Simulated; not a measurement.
# Lu4In4Rh4, PBE +U: a self-consistent calculation at fixed positions

Program: an electronic-structure code (development build), plane waves with its own PAW datasets. The cell is strained, with displaced atoms. It was generated, and needn't be a real material.

## Input

Lengths are in Å, energies in eV and positions fractional. Keys for the starting density, mixing and convergence are left out.

```yaml
crystal:
  lattice:
    - [7.104248, 0.006093, 0.04136]
    - [0.003646, 4.263108, 0.004101]
    - [0.050821, 0.00842, 8.736238]
  atoms:
    - { symbol: Lu, position: [0.017828, 0.255476, 0.831988], spin: 0.0 }
    - { symbol: Lu, position: [0.474609, 0.742367, 0.320639], spin: 0.0 }
    - { symbol: Lu, position: [0.536221, 0.268088, 0.711679], spin: 0.0 }
    - { symbol: Lu, position: [0.982941, 0.772807, 0.173947], spin: 0.0 }
    - { symbol: In, position: [0.150174, 0.312786, 0.446724], spin: 0.0 }
    - { symbol: In, position: [0.324233, 0.788162, 0.982111], spin: 0.0 }
    - { symbol: In, position: [0.628382, 0.228719, 0.048469], spin: 0.0 }
    - { symbol: In, position: [0.834975, 0.7535, 0.56848], spin: 0.0 }
    - { symbol: Rh, position: [0.744439, 0.176842, 0.371497], spin: 1.0 }
    - { symbol: Rh, position: [0.76681, 0.747492, 0.877408], spin: 1.0 }
    - { symbol: Rh, position: [0.224233, 0.300627, 0.135914], spin: 1.0 }
    - { symbol: Rh, position: [0.265338, 0.740327, 0.637946], spin: 1.0 }
kpoints:
  mp_grid: { grid: [3, 4, 2], shift: [0.5, 0.0, 0.5] }
magnetization:
  spin_polarized: true
scf:
  occupations: { method: methfessel_paxton, width: 0.0131 }
  lower_state_search: "off"
hamiltonian:
  pseudopotentials: { kind: paw }
  xc: pbe
  hubbard:
    projectors: all-electron-ortho-atomic
    sites: [{ species: Rh, l: d, u_eff: 0.75 }]
basis:
  ecutwfc: 420
```

## Result

- Free energy: -106937.4863 eV per cell, -8911.4572 eV per atom (its zero depends on the PAW datasets)
- Energy extrapolated to zero smearing: -106937.4863 eV per cell
- Valence electrons: 220
- k-points at the start of the run: 12
- Spin: collinear, with every site's spin moment under 0.01 μB

Electrons near each atom are the smooth valence density's integral over a sphere (radii in Å: Lu 1.40, In 1.40, Rh 1.40). The spheres may overlap, only waves up to 11 Å⁻¹ are summed, and the values aren't ionic charges.

| Atom | Electrons |
|---|---|
| Lu 1 | 22.83 |
| Lu 2 | 22.81 |
| Lu 3 | 22.79 |
| Lu 4 | 22.90 |
| In 5 | 11.54 |
| In 6 | 11.66 |
| In 7 | 11.58 |
| In 8 | 11.56 |
| Rh 9 | 16.25 |
| Rh 10 | 16.34 |
| Rh 11 | 16.45 |
| Rh 12 | 16.19 |

Long-wave Fourier components of the smooth valence density, as its integral over the cell times exp(-iG·r), in electrons:

| h k l | d, Å | Re | Im |
|---|---|---|---|
| 0 0 1 | 8.736 | 8.43 | -0.29 |
| 1 0 0 | 7.104 | 2.21 | 0.22 |
| 1 0 1 | 5.543 | 9.72 | -2.98 |
| 1 0 -1 | 5.480 | 22.5 | -0.76 |
| 0 0 2 | 4.368 | -25.9 | 2.73 |
| 0 1 0 | 4.263 | -0.25 | 2.54 |
| 0 1 1 | 3.834 | 25.8 | -8.83 |
| 0 1 -1 | 3.828 | -21.7 | 1.33 |
| 1 0 2 | 3.740 | -20.4 | -4.37 |
| 1 0 -2 | 3.702 | 31.7 | 1.15 |
| 1 1 0 | 3.658 | 3.00 | 11.9 |
| 1 -1 0 | 3.653 | -1.80 | 11.9 |
| 2 0 0 | 3.552 | 11.1 | -4.73 |
| 1 1 1 | 3.384 | -5.37 | 0.64 |

This state isn't known to be the ground state.
